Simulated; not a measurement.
# Pd2F4, PBE0: a self-consistent calculation at fixed positions

Program: an electronic-structure code (development build), plane waves with its own PAW datasets. The cell matches entry 9009078 of the Crystallography Open Database, at 0.996 times its volume per atom.

## Input

Lengths are in Å, energies in eV and positions fractional. Keys for the starting density, mixing and convergence are left out.

```yaml
crystal:
  lattice:
    - [4.924058, 0.0, 0.0]
    - [0.0, 4.924058, 0.0]
    - [0.0, 0.0, 3.36226]
  atoms:
    - { symbol: Pd, position: [0.0, 0.0, 0.0], spin: 1.0 }
    - { symbol: Pd, position: [0.5, 0.5, 0.5], spin: -1.0 }
    - { symbol: F, position: [0.302, 0.302, 0.0] }
    - { symbol: F, position: [0.198, 0.802, 0.5] }
    - { symbol: F, position: [0.698, 0.698, 0.0] }
    - { symbol: F, position: [0.802, 0.198, 0.5] }
kpoints:
  mp_grid: { grid: [4, 4, 5], shift: [0, 0, 0] }
magnetization:
  spin_polarized: true
scf:
  occupations: { method: fermi_dirac }
hamiltonian:
  pseudopotentials: { kind: paw }
  xc: pbe0
basis:
  ecutwfc: 420
```

## Result

- Free energy: -17179.1695 eV per cell, -2863.1949 eV per atom (its zero depends on the PAW datasets)
- Energy extrapolated to zero smearing: -17179.1695 eV per cell
- Valence electrons: 64
- k-points at the start of the run: 21
- Spin: collinear
- Total spin moment of the cell: about 0.0 μB

Electrons near each atom are the smooth valence density's integral over a sphere (radii in Å: Pd 1.40, F 0.96). The spheres may overlap, only waves up to 11 Å⁻¹ are summed, and the values aren't ionic charges. The spin moments are the program's own, from other spheres that don't overlap.

| Atom | Electrons | Spin moment, μB |
|---|---|---|
| Pd 1 | 16.95 | 1.41 |
| Pd 2 | 16.95 | -1.41 |
| F 3 | 6.74 | -0.06 |
| F 4 | 6.74 | 0.06 |
| F 5 | 6.74 | -0.06 |
| F 6 | 6.74 | 0.06 |

Long-wave Fourier components of the smooth valence density, as its integral over the cell times exp(-iG·r), in electrons:

| h k l | d, Å | Re | Im |
|---|---|---|---|
| 1 1 0 | 3.482 | 27.7 | 0.00 |
| 1 -1 0 | 3.482 | 27.7 | 0.00 |
| 0 1 1 | 2.777 | 14.9 | 0.00 |
| 0 1 -1 | 2.777 | 14.9 | 0.00 |
| 1 0 1 | 2.777 | 14.9 | 0.00 |
| 1 0 -1 | 2.777 | 14.9 | 0.00 |
| 0 2 0 | 2.462 | 4.03 | 0.00 |
| 2 0 0 | 2.462 | 4.03 | 0.00 |
| 1 1 1 | 2.419 | -17.1 | 0.00 |
| 1 1 -1 | 2.419 | -17.1 | 0.00 |
| 1 -1 1 | 2.419 | 17.1 | 0.00 |
| 1 -1 -1 | 2.419 | 17.1 | 0.00 |
| 1 2 0 | 2.202 | 10.1 | 0.00 |
| 1 -2 0 | 2.202 | -10.1 | 0.00 |

This state isn't known to be the ground state.
